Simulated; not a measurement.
# EuSi2Al2, PBE: a self-consistent calculation at fixed positions

Program: an electronic-structure code (development build), plane waves with its own PAW datasets. The cell matches entry 1519097 of the Crystallography Open Database, at 0.986 times its volume per atom.

## Input

Lengths are in Å, energies in eV and positions fractional. Keys for the starting density, mixing and convergence are left out.

```yaml
crystal:
  lattice:
    - [2.080985, 3.60437, 0.0]
    - [-2.080985, 3.60437, 0.0]
    - [0.0, 0.0, 7.225961]
  atoms:
    - { symbol: Eu, position: [0.0, 0.0, 0.0] }
    - { symbol: Si, position: [0.33333, 0.33334, 0.2617] }
    - { symbol: Si, position: [0.66667, 0.66666, 0.7383] }
    - { symbol: Al, position: [0.33333, 0.33334, 0.6298] }
    - { symbol: Al, position: [0.66667, 0.66666, 0.3702] }
kpoints:
  mp_grid: { grid: [5, 5, 3], shift: [0.0, 0.0, 0.5] }
magnetization:
  spin_polarized: false
scf:
  occupations: { method: fermi_dirac }
  lower_state_search: "off"
hamiltonian:
  pseudopotentials: { kind: paw }
  xc: pbe
basis:
  ecutwfc: 420
```

## Result

- Free energy: -11108.3408 eV per cell, -2221.6682 eV per atom (its zero depends on the PAW datasets)
- Energy extrapolated to zero smearing: -11107.8980 eV per cell
- Valence electrons: 31
- k-points at the start of the run: 12
- Spin: not polarised

Electrons near each atom are the smooth valence density's integral over a sphere (radii in Å: Eu 1.40, Si 1.40, Al 1.40). The spheres may overlap, only waves up to 11 Å⁻¹ are summed, and the values aren't ionic charges.

| Atom | Electrons |
|---|---|
| Eu 1 | 14.74 |
| Si 2 | 3.43 |
| Si 3 | 3.43 |
| Al 4 | 2.09 |
| Al 5 | 2.09 |

Long-wave Fourier components of the smooth valence density, as its integral over the cell times exp(-iG·r), in electrons:

| h k l | d, Å | Re | Im |
|---|---|---|---|
| 0 0 1 | 7.226 | 11.5 | 0.00 |
| 0 0 2 | 3.613 | 7.58 | 0.00 |
| 0 1 0 | 3.604 | 8.49 | 0.00 |
| 1 0 0 | 3.604 | 8.49 | 0.00 |
| 1 1 0 | 3.604 | 8.49 | 0.00 |
| 0 1 1 | 3.225 | 9.23 | 0.00 |
| 0 1 -1 | 3.225 | 12.3 | 0.00 |
| 1 0 1 | 3.225 | 9.23 | 0.00 |
| 1 0 -1 | 3.225 | 12.3 | 0.00 |
| 1 1 1 | 3.225 | 12.3 | 0.00 |
| 1 1 -1 | 3.225 | 9.23 | 0.00 |
| 0 1 2 | 2.552 | 8.70 | 0.00 |
| 0 1 -2 | 2.552 | 8.89 | 0.00 |
| 1 0 2 | 2.552 | 8.70 | 0.00 |

This state isn't known to be the ground state.
